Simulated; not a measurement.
# Ce2O6B2, a composed functional: a self-consistent calculation at fixed positions

Program: an electronic-structure code (development build), plane waves with its own PAW datasets. The cell is a slab in vacuum. It was generated, and needn't be a real material.

## Input

Lengths are in Å, energies in eV and positions fractional. Keys for the starting density, mixing and convergence are left out.

```yaml
crystal:
  lattice:
    - [6.297526, 0.0, 0.0]
    - [-1.247973, -3.894301, 0.0]
    - [0.0, 0.0, 15.396887]
  atoms:
    - { symbol: Ce, position: [0.779703, 0.626961, 0.128117], spin: 1.0 }
    - { symbol: Ce, position: [0.22839, 0.386788, 0.288502], spin: 1.0 }
    - { symbol: O, position: [0.381407, 0.317587, 0.127914] }
    - { symbol: O, position: [0.623905, 0.692543, 0.286261] }
    - { symbol: B, position: [0.211171, 0.999604, 0.12479] }
    - { symbol: B, position: [0.790269, 0.004685, 0.289801] }
    - { symbol: O, position: [0.180914, 0.858368, 0.049889] }
    - { symbol: O, position: [0.824466, 0.152646, 0.213042] }
    - { symbol: O, position: [0.821461, 0.154621, 0.039937] }
    - { symbol: O, position: [0.181132, 0.846714, 0.200372] }
kpoints:
  mp_grid: { grid: [3, 5, 1], shift: [0.5, 0.5, 0.0] }
magnetization:
  spin_polarized: true
scf:
  occupations: { method: fermi_dirac }
hamiltonian:
  pseudopotentials: { kind: paw }
  xc: { exchange: { slater: 0.4, rpbe: 0.6 }, correlation: vwn5 }
basis:
  ecutwfc: 420
```

## Result

- Free energy: -16829.7484 eV per cell, -1682.9748 eV per atom (its zero depends on the PAW datasets)
- Energy extrapolated to zero smearing: -16829.6105 eV per cell
- Valence electrons: 66
- k-points at the start of the run: 8
- Spin: collinear
- Total spin moment of the cell: about 0.1 μB

Electrons near each atom are the smooth valence density's integral over a sphere (radii in Å: Ce 1.40, O 0.95, B 1.15). The spheres may overlap, only waves up to 11 Å⁻¹ are summed, and the values aren't ionic charges. The spin moments are the program's own, from other spheres that don't overlap.

| Atom | Electrons | Spin moment, μB |
|---|---|---|
| Ce 1 | 9.19 | 0.23 |
| Ce 2 | 9.27 | 0.80 |
| O 3 | 5.76 | -0.04 |
| O 4 | 5.81 | -0.03 |
| B 5 | 6.05 | 0.00 |
| B 6 | 4.61 | -0.02 |
| O 7 | 5.78 | -0.14 |
| O 8 | 5.92 | -0.02 |
| O 9 | 5.39 | -0.46 |
| O 10 | 5.94 | -0.01 |

Long-wave Fourier components of the smooth valence density, as its integral over the cell times exp(-iG·r), in electrons:

| h k l | d, Å | Re | Im |
|---|---|---|---|
| 0 0 1 | 15.397 | 24.2 | -48.9 |
| 0 0 2 | 7.698 | -17.0 | -22.0 |
| 1 0 0 | 5.997 | 5.72 | 0.13 |
| 1 0 1 | 5.588 | 4.32 | -0.81 |
| 1 0 -1 | 5.588 | 5.63 | 4.05 |
| 0 0 3 | 5.132 | -1.84 | 0.88 |
| 1 0 2 | 4.731 | 3.42 | -2.20 |
| 1 0 -2 | 4.731 | 0.76 | 5.04 |
| 1 0 3 | 3.899 | 0.50 | -1.02 |
| 1 0 -3 | 3.899 | -0.36 | 0.26 |
| 0 1 0 | 3.894 | 2.07 | 0.14 |
| 0 0 4 | 3.849 | 3.60 | -10.1 |
| 1 -1 0 | 3.846 | 7.57 | 0.47 |
| 0 1 1 | 3.775 | 5.63 | 0.81 |

This state isn't known to be the ground state. An open f shell has many self-consistent states, and a run often ends in a higher one.
